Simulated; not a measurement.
# Sb2Au2Eu2, a composed functional: a self-consistent calculation at fixed positions

Program: an electronic-structure code (development build), plane waves with its own PAW datasets. The cell matches entry 7209387 of the Crystallography Open Database, at 1.039 times its volume per atom.

## Input

Lengths are in Å, energies in eV and positions fractional. Keys for the starting density, mixing and convergence are left out.

```yaml
crystal:
  lattice:
    - [2.364412, 4.09528, 0.0]
    - [-2.364412, 4.09528, 0.0]
    - [0.0, 0.0, 8.594733]
  atoms:
    - { symbol: Sb, position: [0.3333, 0.3334, 0.25] }
    - { symbol: Sb, position: [0.6666, 0.6667, 0.75] }
    - { symbol: Au, position: [0.3333, 0.3334, 0.75] }
    - { symbol: Au, position: [0.6666, 0.6667, 0.25] }
    - { symbol: Eu, position: [0.0, 0.0, 0.0] }
    - { symbol: Eu, position: [0.0, 0.0, 0.5] }
kpoints:
  mp_grid: { grid: [5, 5, 2], shift: [0.0, 0.0, 0.0] }
magnetization:
  spin_polarized: false
scf:
  occupations: { method: fermi_dirac, width: 0.1116 }
hamiltonian:
  pseudopotentials: { kind: paw }
  xc: { exchange: r2scan, correlation: pbe }
basis:
  ecutwfc: 500
```

## Result

- Free energy: -56869.6667 eV per cell, -9478.2778 eV per atom (its zero depends on the PAW datasets)
- Energy extrapolated to zero smearing: -56869.4734 eV per cell
- Valence electrons: 102
- k-points at the start of the run: 26 (the crystal's symmetry wasn't imposed)
- Spin: not polarised

Electrons near each atom are the smooth valence density's integral over a sphere (radii in Å: Sb 1.40, Au 1.40, Eu 1.40). The spheres may overlap, only waves up to 11 Å⁻¹ are summed, and the values aren't ionic charges.

| Atom | Electrons |
|---|---|
| Sb 1 | 13.21 |
| Sb 2 | 13.21 |
| Au 3 | 17.91 |
| Au 4 | 17.91 |
| Eu 5 | 14.62 |
| Eu 6 | 14.62 |

Long-wave Fourier components of the smooth valence density, as its integral over the cell times exp(-iG·r), in electrons:

| h k l | d, Å | Re | Im |
|---|---|---|---|
| 0 0 2 | 4.297 | -27.6 | 0.00 |
| 0 1 0 | 4.095 | -1.63 | 0.01 |
| 1 0 0 | 4.095 | -1.63 | -0.01 |
| 1 1 0 | 4.095 | -1.62 | 0.00 |
| 0 1 1 | 3.697 | 5.77 | 0.00 |
| 0 1 -1 | 3.697 | -5.77 | 0.00 |
| 1 0 1 | 3.697 | 5.77 | 0.00 |
| 1 0 -1 | 3.697 | -5.77 | 0.00 |
| 1 1 1 | 3.697 | -5.77 | 0.00 |
| 1 1 -1 | 3.697 | 5.77 | 0.00 |
| 0 1 2 | 2.965 | 39.4 | -0.01 |
| 0 1 -2 | 2.965 | 39.4 | -0.01 |
| 1 0 2 | 2.965 | 39.4 | 0.01 |
| 1 0 -2 | 2.965 | 39.4 | 0.01 |

This state isn't known to be the ground state.
